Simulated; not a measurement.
# Sr4Pd4In2, r2SCANh: a self-consistent calculation at fixed positions

Program: an electronic-structure code (development build), plane waves with its own PAW datasets. The cell is a crystal's, with a point defect. It was generated, and needn't be a real material.

## Input

Lengths are in Å, energies in eV and positions fractional. Keys for the starting density, mixing and convergence are left out.

```yaml
crystal:
  lattice:
    - [0.011969, 5.983032, 0.011885]
    - [5.169568, -2.981117, -0.024318]
    - [1.967188, -0.011997, -7.976593]
  atoms:
    - { symbol: Sr, position: [0.530882, 0.708516, 0.652342] }
    - { symbol: Sr, position: [0.791915, 0.318751, 0.816049] }
    - { symbol: Sr, position: [0.481791, 0.311318, 0.334929] }
    - { symbol: Sr, position: [0.216641, 0.717735, 0.156631] }
    - { symbol: Pd, position: [0.24972, 0.275303, 0.002526] }
    - { symbol: Pd, position: [0.998079, 0.728293, 0.468519] }
    - { symbol: In, position: [0.723551, 0.713339, 0.000107] }
    - { symbol: Pd, position: [0.041999, 0.268434, 0.503396] }
    - { symbol: Pd, position: [0.193907, 0.074518, 0.769532] }
    - { symbol: In, position: [0.847192, 0.974944, 0.248314] }
kpoints:
  mp_grid: { grid: [2, 2, 1], shift: [0, 0, 0] }
magnetization:
  spin_polarized: false
scf:
  occupations: { method: cold, width: 0.0651 }
hamiltonian:
  pseudopotentials: { kind: paw }
  xc: r2scanh
basis:
  ecutwfc: 500
```

## Result

The hybrid ran on the mesh above. Its free energy and density were then corrected to a 4×4×3 mesh, by adding the change that an r2SCAN run showed between the two meshes.

- Free energy: -53389.1453 eV per cell, -5338.9145 eV per atom (its zero depends on the PAW datasets)
- Valence electrons: 138
- k-points at the start of the run: 4
- Spin: not polarised

Electrons near each atom are the smooth valence density's integral over a sphere (radii in Å: Sr 1.40, Pd 1.40, In 1.40). The spheres may overlap, only waves up to 11 Å⁻¹ are summed, and the values aren't ionic charges.

| Atom | Electrons |
|---|---|
| Sr 1 | 8.07 |
| Sr 2 | 8.06 |
| Sr 3 | 8.12 |
| Sr 4 | 8.10 |
| Pd 5 | 17.50 |
| Pd 6 | 17.38 |
| In 7 | 11.70 |
| Pd 8 | 17.33 |
| Pd 9 | 17.39 |
| In 10 | 11.68 |

Long-wave Fourier components of the smooth valence density, as its integral over the cell times exp(-iG·r), in electrons:

| h k l | d, Å | Re | Im |
|---|---|---|---|
| 0 0 1 | 7.970 | -3.59 | 1.93 |
| 1 0 0 | 5.151 | 29.2 | -14.3 |
| 1 -1 0 | 5.129 | 37.2 | -2.31 |
| 0 1 0 | 5.021 | 6.30 | -9.49 |
| 0 1 1 | 4.807 | 13.1 | -1.74 |
| 1 -1 -1 | 4.587 | 10.9 | -3.76 |
| 1 0 1 | 4.587 | -12.5 | -6.78 |
| 1 0 -1 | 4.105 | -29.4 | -1.76 |
| 1 -1 1 | 4.082 | 20.5 | 2.59 |
| 0 0 2 | 3.985 | 16.0 | 6.08 |
| 0 1 -1 | 3.847 | -9.61 | -7.62 |
| 0 1 2 | 3.572 | -10.2 | 1.80 |
| 1 -1 -2 | 3.361 | -6.81 | 4.08 |
| 1 0 2 | 3.354 | 11.9 | 1.24 |

This state isn't known to be the ground state.
